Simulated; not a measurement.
# Ge2Ru2Sr, r2SCAN: a self-consistent calculation at fixed positions

Program: an electronic-structure code (development build), plane waves with its own PAW datasets. The cell is disordered. It was generated, and needn't be a real material.

## Input

Lengths are in Å, energies in eV and positions fractional. Keys for the starting density, mixing and convergence are left out.

```yaml
crystal:
  lattice:
    - [3.637303, 0.558286, 1.007489]
    - [0.26359, 4.786988, 0.261369]
    - [-0.728879, 0.272585, 4.959354]
  atoms:
    - { symbol: Ge, position: [0.54364, 0.526257, 0.582555] }
    - { symbol: Ge, position: [0.550463, 0.70375, 0.98049] }
    - { symbol: Ru, position: [0.073577, 0.478067, 0.221063] }
    - { symbol: Ru, position: [0.109535, 0.228321, 0.776193] }
    - { symbol: Sr, position: [0.67422, 0.031704, 0.35027] }
kpoints:
  mp_grid: { grid: [5, 4, 4], shift: [0.5, 0.0, 0.0] }
magnetization:
  spin_polarized: false
scf:
  occupations: { method: fermi_dirac }
  lower_state_search: "off"
hamiltonian:
  pseudopotentials: { kind: paw }
  xc: r2scan
basis:
  ecutwfc: 500
```

## Result

- Free energy: -23939.5669 eV per cell, -4787.9134 eV per atom (its zero depends on the PAW datasets)
- Energy extrapolated to zero smearing: -23939.5008 eV per cell
- Valence electrons: 70
- k-points at the start of the run: 42
- Spin: not polarised

Electrons near each atom are the smooth valence density's integral over a sphere (radii in Å: Ge 1.40, Ru 1.40, Sr 1.40). The spheres may overlap, only waves up to 11 Å⁻¹ are summed, and the values aren't ionic charges.

| Atom | Electrons |
|---|---|
| Ge 1 | 13.51 |
| Ge 2 | 13.33 |
| Ru 3 | 15.41 |
| Ru 4 | 15.13 |
| Sr 5 | 8.45 |

Long-wave Fourier components of the smooth valence density, as its integral over the cell times exp(-iG·r), in electrons:

| h k l | d, Å | Re | Im |
|---|---|---|---|
| 0 0 1 | 4.963 | 1.76 | 1.59 |
| 0 1 0 | 4.678 | -19.2 | -2.72 |
| 1 0 0 | 3.704 | -4.30 | -0.89 |
| 0 1 1 | 3.539 | 7.49 | 9.46 |
| 0 1 -1 | 3.284 | -4.80 | 4.77 |
| 1 1 0 | 3.241 | -7.88 | -15.0 |
| 1 0 1 | 3.143 | 6.95 | -9.10 |
| 1 1 1 | 2.921 | 8.05 | -0.08 |
| 1 0 -1 | 2.821 | -0.41 | 1.86 |
| 1 -1 0 | 2.655 | 10.8 | 20.1 |
| 1 1 -1 | 2.545 | -23.8 | -16.3 |
| 0 0 2 | 2.482 | -3.37 | -2.30 |
| 1 -1 1 | 2.379 | -0.69 | 25.4 |
| 0 2 0 | 2.339 | 3.64 | -8.39 |

This state isn't known to be the ground state.
